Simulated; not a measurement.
# Ba2CuO3, LDA: a self-consistent calculation at fixed positions

Program: an electronic-structure code (development build), plane waves with its own PAW datasets. The cell is a crystal's, with a point defect. It was generated, and needn't be a real material.

## Input

Lengths are in Å, energies in eV and positions fractional. Keys for the starting density, mixing and convergence are left out.

```yaml
crystal:
  lattice:
    - [-0.015901, 0.009873, 3.803399]
    - [-0.028507, -4.058384, -0.010501]
    - [6.662723, 2.070841, -1.924085]
  atoms:
    - { symbol: Ba, position: [0.369992, 0.312975, 0.69942] }
    - { symbol: Ba, position: [0.641627, 0.661736, 0.289233] }
    - { symbol: Cu, position: [0.989389, 0.984529, 0.995034] }
    - { symbol: O, position: [0.983557, 0.509293, 0.991294] }
    - { symbol: O, position: [0.160372, 0.14402, 0.287351] }
    - { symbol: O, position: [0.831958, 0.817098, 0.690345] }
kpoints:
  mp_grid: { grid: [5, 5, 3], shift: [0.0, 0.5, 0.0] }
magnetization:
  spin_polarized: false
scf:
  occupations: { method: fermi_dirac }
  lower_state_search: "off"
hamiltonian:
  pseudopotentials: { kind: paw }
  xc: lda
basis:
  ecutwfc: 420
```

## Result

- Free energy: -19785.2916 eV per cell, -3297.5486 eV per atom (its zero depends on the PAW datasets)
- Energy extrapolated to zero smearing: -19785.2688 eV per cell
- Valence electrons: 57
- k-points at the start of the run: 38
- Spin: not polarised

Electrons near each atom are the smooth valence density's integral over a sphere (radii in Å: Ba 1.40, Cu 1.40, O 0.95). The spheres may overlap, only waves up to 11 Å⁻¹ are summed, and the values aren't ionic charges.

| Atom | Electrons |
|---|---|
| Ba 1 | 7.42 |
| Ba 2 | 7.41 |
| Cu 3 | 18.94 |
| O 4 | 5.59 |
| O 5 | 5.58 |
| O 6 | 5.57 |

Long-wave Fourier components of the smooth valence density, as the integral over the cell of the density times exp(-iG·r), in electrons:

| h k l | d, Å | Re | Im |
|---|---|---|---|
| 0 0 1 | 6.640 | 15.7 | 0.48 |
| 0 1 -1 | 3.896 | 10.2 | 1.65 |
| 0 1 0 | 3.866 | 11.3 | 2.12 |
| 1 0 -1 | 3.664 | 22.3 | 0.86 |
| 1 0 0 | 3.648 | 19.6 | 1.91 |
| 0 0 2 | 3.320 | 4.91 | -0.16 |
| 0 1 -2 | 3.013 | 7.67 | 1.46 |
| 0 1 1 | 2.970 | 7.81 | 0.95 |
| 1 0 -2 | 2.897 | 16.7 | 0.31 |
| 1 0 1 | 2.873 | 15.7 | 1.27 |
| 1 -1 0 | 2.782 | 24.0 | -2.60 |
| 1 1 -1 | 2.768 | 23.8 | 2.56 |
| 1 -1 1 | 2.569 | 6.78 | -0.76 |
| 1 1 -2 | 2.569 | 7.40 | 1.62 |

This state isn't known to be the ground state.
